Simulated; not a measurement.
# Ru2SnFe, LDA: a self-consistent calculation at fixed positions

Program: an electronic-structure code (development build), plane waves with its own PAW datasets. The cell is a crystal's, with a point defect. It was generated, and needn't be a real material.

## Input

Lengths are in Å, energies in eV and positions fractional. Keys for the starting density, mixing and convergence are left out.

```yaml
crystal:
  lattice:
    - [0.024822, 3.165483, 3.137643]
    - [3.193085, -0.008074, 3.17054]
    - [3.243225, 3.24852, -0.058215]
  atoms:
    - { symbol: Ru, position: [0.007908, 0.012327, 0.989892] }
    - { symbol: Sn, position: [0.509982, 0.50131, 0.499802] }
    - { symbol: Fe, position: [0.250019, 0.271263, 0.246912] }
    - { symbol: Ru, position: [0.761161, 0.771282, 0.724491] }
kpoints:
  mp_grid: { grid: [5, 5, 5], shift: [0.5, 0.0, 0.0] }
magnetization:
  spin_polarized: false
scf:
  occupations: { method: fermi_dirac }
  lower_state_search: "off"
hamiltonian:
  pseudopotentials: { kind: paw }
  xc: lda
basis:
  ecutwfc: 420
```

## Result

- Free energy: -21813.6564 eV per cell, -5453.4141 eV per atom (its zero depends on the PAW datasets)
- Energy extrapolated to zero smearing: -21813.4925 eV per cell
- Valence electrons: 62
- k-points at the start of the run: 63
- Spin: not polarised

Electrons near each atom are the smooth valence density's integral over a sphere (radii in Å: Ru 1.40, Sn 1.40, Fe 1.40). The spheres may overlap, only waves up to 11 Å⁻¹ are summed, and the values aren't ionic charges.

| Atom | Electrons |
|---|---|
| Ru 1 | 14.95 |
| Sn 2 | 12.42 |
| Fe 3 | 15.52 |
| Ru 4 | 15.07 |

Long-wave Fourier components of the smooth valence density, as the integral over the cell of the density times exp(-iG·r), in electrons:

| h k l | d, Å | Re | Im |
|---|---|---|---|
| 0 0 1 | 3.768 | 0.18 | -0.75 |
| 0 1 0 | 3.691 | 1.58 | -2.15 |
| 1 1 1 | 3.678 | 2.74 | 1.24 |
| 1 0 0 | 3.641 | 2.57 | -1.38 |
| 1 0 1 | 3.209 | -3.25 | -1.55 |
| 0 1 1 | 3.205 | -3.19 | 0.89 |
| 1 1 0 | 3.182 | -3.06 | 1.75 |
| 1 1 2 | 2.295 | 29.7 | -0.50 |
| 0 1 -1 | 2.292 | 29.3 | -4.55 |
| 1 0 -1 | 2.267 | 29.2 | -2.95 |
| 1 2 1 | 2.250 | 28.6 | -4.94 |
| 1 -1 0 | 2.242 | 28.9 | 1.54 |
| 2 1 1 | 2.228 | 28.6 | -3.38 |
| 1 0 2 | 1.963 | 1.54 | 3.57 |

This state isn't known to be the ground state. Spin polarisation was switched off, and a magnetic state may lie much lower.
